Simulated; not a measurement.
# Nd4Sb4Au4, PBE: a self-consistent calculation at fixed positions

Program: an electronic-structure code (development build), plane waves with its own PAW datasets. The cell is strained, with displaced atoms. It was generated, and needn't be a real material.

## Input

Lengths are in Å, energies in eV and positions fractional. Keys for the starting density, mixing and convergence are left out.

```yaml
crystal:
  lattice:
    - [2.470247, 4.048695, -0.01361]
    - [-4.818579, -0.070394, -0.008754]
    - [0.031494, -0.074722, 16.470183]
  atoms:
    - { symbol: Nd, position: [0.984178, 0.984033, 0.001698] }
    - { symbol: Nd, position: [0.98798, 0.99186, 0.502861] }
    - { symbol: Sb, position: [0.684947, 0.365495, 0.103956] }
    - { symbol: Sb, position: [0.290661, 0.624626, 0.61255] }
    - { symbol: Sb, position: [0.680138, 0.332777, 0.389816] }
    - { symbol: Sb, position: [0.347857, 0.648727, 0.891906] }
    - { symbol: Au, position: [0.653471, 0.32198, 0.659967] }
    - { symbol: Au, position: [0.36975, 0.683268, 0.158297] }
    - { symbol: Au, position: [0.683192, 0.334721, 0.837397] }
    - { symbol: Au, position: [0.327891, 0.675824, 0.346973] }
    - { symbol: Nd, position: [0.981412, 0.0397, 0.256116] }
    - { symbol: Nd, position: [0.984008, 0.978711, 0.752671] }
kpoints:
  mp_grid: { grid: [5, 5, 2], shift: [0.0, 0.5, 0.5] }
magnetization:
  spin_polarized: false
scf:
  occupations: { method: cold, width: 0.1578 }
  lower_state_search: "off"
hamiltonian:
  pseudopotentials: { kind: paw }
  xc: pbe
basis:
  ecutwfc: 420
```

## Result

- Free energy: -107861.2424 eV per cell, -8988.4369 eV per atom (its zero depends on the PAW datasets)
- Energy extrapolated to zero smearing: -107861.0149 eV per cell
- Valence electrons: 192
- k-points at the start of the run: 25
- Spin: not polarised

Electrons near each atom are the smooth valence density's integral over a sphere (radii in Å: Nd 1.40, Sb 1.40, Au 1.40). The spheres may overlap, only waves up to 11 Å⁻¹ are summed, and the values aren't ionic charges.

| Atom | Electrons |
|---|---|
| Nd 1 | 11.50 |
| Nd 2 | 11.48 |
| Sb 3 | 13.17 |
| Sb 4 | 13.19 |
| Sb 5 | 13.20 |
| Sb 6 | 13.17 |
| Au 7 | 17.90 |
| Au 8 | 17.86 |
| Au 9 | 17.89 |
| Au 10 | 17.92 |
| Nd 11 | 11.50 |
| Nd 12 | 11.50 |

Long-wave Fourier components of the smooth valence density, as its integral over the cell times exp(-iG·r), in electrons:

| h k l | d, Å | Re | Im |
|---|---|---|---|
| 0 0 1 | 16.470 | -0.44 | 1.30 |
| 0 0 2 | 8.235 | -17.7 | 0.94 |
| 0 0 3 | 5.490 | 2.53 | -3.91 |
| 1 -1 0 | 4.185 | -14.5 | 4.97 |
| 0 0 4 | 4.117 | -43.0 | -2.65 |
| 0 1 0 | 4.077 | -18.2 | -0.16 |
| 1 -1 -1 | 4.058 | -16.9 | 0.50 |
| 1 -1 1 | 4.055 | 24.2 | 0.84 |
| 1 0 0 | 4.012 | -13.8 | 5.65 |
| 0 1 -1 | 3.965 | -19.0 | 4.87 |
| 0 1 1 | 3.950 | 17.2 | 0.35 |
| 1 0 -1 | 3.906 | 12.2 | 1.87 |
| 1 0 1 | 3.890 | -18.2 | 5.43 |
| 1 -1 -2 | 3.733 | 9.80 | 0.94 |

This state isn't known to be the ground state.
